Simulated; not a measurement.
# H8Cl2N4Zn, r2SCAN: a self-consistent calculation at fixed positions

Program: an electronic-structure code (development build), plane waves with its own PAW datasets. The cell is strained, with displaced atoms. It was generated, and needn't be a real material.

## Input

Lengths are in Å, energies in eV and positions fractional. Keys for the starting density, mixing and convergence are left out.

```yaml
crystal:
  lattice:
    - [4.549958, 3.988485, 0.02362]
    - [4.580273, -4.022896, 0.019094]
    - [1.104122, -0.006506, -3.991689]
  atoms:
    - { symbol: H, position: [0.319574, 0.996657, 0.466101] }
    - { symbol: H, position: [0.995244, 0.670043, 0.550446] }
    - { symbol: H, position: [0.674859, 0.003546, 0.530938] }
    - { symbol: H, position: [0.998885, 0.3227, 0.481139] }
    - { symbol: Cl, position: [0.276643, 0.2716, 0.004845] }
    - { symbol: Cl, position: [0.71551, 0.71103, 0.000194] }
    - { symbol: "N", position: [0.238581, 0.849716, 0.623132] }
    - { symbol: "N", position: [0.136193, 0.764778, 0.377165] }
    - { symbol: "N", position: [0.760667, 0.143071, 0.382269] }
    - { symbol: "N", position: [0.846288, 0.24027, 0.615321] }
    - { symbol: H, position: [0.381463, 0.726036, 0.6773] }
    - { symbol: H, position: [0.266552, 0.616241, 0.317196] }
    - { symbol: H, position: [0.616616, 0.266372, 0.320378] }
    - { symbol: H, position: [0.738754, 0.382264, 0.665006] }
    - { symbol: Zn, position: [0.001338, 0.999614, 0.00767] }
kpoints:
  mp_grid: { grid: [3, 3, 5], shift: [0.0, 0.5, 0.5] }
magnetization:
  spin_polarized: false
scf:
  occupations: { method: fermi_dirac }
  lower_state_search: "off"
hamiltonian:
  pseudopotentials: { kind: paw }
  xc: r2scan
basis:
  ecutwfc: 500
```

## Result

- Free energy: -7164.7177 eV per cell, -477.6478 eV per atom (its zero depends on the PAW datasets)
- Energy extrapolated to zero smearing: -7164.7177 eV per cell
- Valence electrons: 54
- k-points at the start of the run: 23
- Spin: not polarised

Electrons near each atom are the smooth valence density's integral over a sphere (radii in Å: H 0.66, Cl 1.28, N 1.02, Zn 1.40). The spheres may overlap, only waves up to 11 Å⁻¹ are summed, and the values aren't ionic charges.

| Atom | Electrons |
|---|---|
| H 1 | 0.82 |
| H 2 | 0.77 |
| H 3 | 0.87 |
| H 4 | 0.82 |
| Cl 5 | 6.24 |
| Cl 6 | 6.22 |
| N 7 | 5.29 |
| N 8 | 5.23 |
| N 9 | 5.40 |
| N 10 | 5.43 |
| H 11 | 0.82 |
| H 12 | 0.75 |
| H 13 | 0.81 |
| H 14 | 0.92 |
| Zn 15 | 11.32 |

Long-wave Fourier components of the smooth valence density, as its integral over the cell times exp(-iG·r), in electrons:

| h k l | d, Å | Re | Im |
|---|---|---|---|
| 0 1 0 | 5.948 | 14.1 | -0.02 |
| 1 0 0 | 5.907 | 14.2 | 0.20 |
| 1 1 0 | 4.405 | 15.0 | -0.41 |
| 1 -1 0 | 4.006 | 4.39 | -0.66 |
| 0 0 1 | 3.997 | 3.95 | -0.56 |
| 0 1 1 | 3.630 | 3.90 | -0.49 |
| 1 0 1 | 3.617 | 3.97 | -1.12 |
| 1 1 1 | 3.443 | -0.74 | -1.05 |
| 0 1 -1 | 3.074 | 3.31 | 0.70 |
| 1 0 -1 | 3.071 | 3.10 | 0.00 |
| 0 2 0 | 2.974 | -7.01 | -0.62 |
| 2 0 0 | 2.954 | -6.87 | -0.60 |
| 1 -1 -1 | 2.831 | 23.0 | 0.56 |
| 1 -1 1 | 2.828 | 22.9 | -1.01 |

This state isn't known to be the ground state.
